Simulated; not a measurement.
# As8Cd7, RPBE: a self-consistent calculation at fixed positions

Program: an electronic-structure code (development build), plane waves with its own PAW datasets. The cell is a crystal's, with a point defect. It was generated, and needn't be a real material.

## Input

Lengths are in Å, energies in eV and positions fractional. Keys for the starting density, mixing and convergence are left out.

```yaml
crystal:
  lattice:
    - [5.895344, 0.008628, 0.086975]
    - [0.011065, 7.802801, -0.139258]
    - [0.115861, -0.144652, 8.784148]
  atoms:
    - { symbol: As, position: [0.131209, 0.071945, 0.095179] }
    - { symbol: As, position: [0.360576, 0.933358, 0.604343] }
    - { symbol: As, position: [0.638126, 0.429888, 0.894441] }
    - { symbol: As, position: [0.84806, 0.576303, 0.39382] }
    - { symbol: As, position: [0.861358, 0.930988, 0.892683] }
    - { symbol: As, position: [0.636035, 0.079667, 0.387885] }
    - { symbol: As, position: [0.357051, 0.582348, 0.094409] }
    - { symbol: As, position: [0.120241, 0.428152, 0.599913] }
    - { symbol: Cd, position: [0.534584, 0.610977, 0.640525] }
    - { symbol: Cd, position: [0.956014, 0.389487, 0.139444] }
    - { symbol: Cd, position: [0.038494, 0.894144, 0.355982] }
    - { symbol: Cd, position: [0.454243, 0.38404, 0.364898] }
    - { symbol: Cd, position: [0.041749, 0.626431, 0.866552] }
    - { symbol: Cd, position: [0.952423, 0.110852, 0.639289] }
    - { symbol: Cd, position: [0.549264, 0.880215, 0.143376] }
kpoints:
  mp_grid: { grid: [3, 3, 2], shift: [0.0, 0.0, 0.0] }
magnetization:
  spin_polarized: false
scf:
  occupations: { method: fermi_dirac }
  lower_state_search: "off"
hamiltonian:
  pseudopotentials: { kind: paw }
  xc: rpbe
basis:
  ecutwfc: 420
```

## Result

- Free energy: -96733.7888 eV per cell, -6448.9193 eV per atom (its zero depends on the PAW datasets)
- Energy extrapolated to zero smearing: -96733.6735 eV per cell
- Valence electrons: 260
- k-points at the start of the run: 10
- Spin: not polarised

Electrons near each atom are the smooth valence density's integral over a sphere (radii in Å: As 1.40, Cd 1.40). The spheres may overlap, only waves up to 11 Å⁻¹ are summed, and the values aren't ionic charges.

| Atom | Electrons |
|---|---|
| As 1 | 13.86 |
| As 2 | 13.80 |
| As 3 | 13.82 |
| As 4 | 13.93 |
| As 5 | 13.91 |
| As 6 | 13.95 |
| As 7 | 13.95 |
| As 8 | 13.90 |
| Cd 9 | 18.68 |
| Cd 10 | 18.70 |
| Cd 11 | 18.69 |
| Cd 12 | 18.70 |
| Cd 13 | 18.73 |
| Cd 14 | 18.69 |
| Cd 15 | 18.70 |

Long-wave Fourier components of the smooth valence density, as its integral over the cell times exp(-iG·r), in electrons:

| h k l | d, Å | Re | Im |
|---|---|---|---|
| 0 0 1 | 8.777 | -10.7 | -14.5 |
| 0 1 0 | 7.799 | -12.4 | 13.3 |
| 0 1 -1 | 5.932 | 0.48 | 20.9 |
| 1 0 0 | 5.894 | 18.0 | 7.08 |
| 0 1 1 | 5.733 | -16.9 | 0.77 |
| 1 0 1 | 4.958 | 10.3 | 14.2 |
| 1 0 -1 | 4.831 | 13.7 | -10.0 |
| 1 1 0 | 4.710 | 17.6 | -7.27 |
| 1 -1 0 | 4.694 | 10.5 | 13.4 |
| 0 0 2 | 4.389 | 6.14 | -14.0 |
| 1 -1 1 | 4.215 | -19.2 | 15.5 |
| 1 1 1 | 4.153 | -0.02 | 10.0 |
| 1 1 -1 | 4.148 | -9.99 | -16.8 |
| 1 -1 -1 | 4.067 | -1.34 | 1.98 |

This state isn't known to be the ground state.
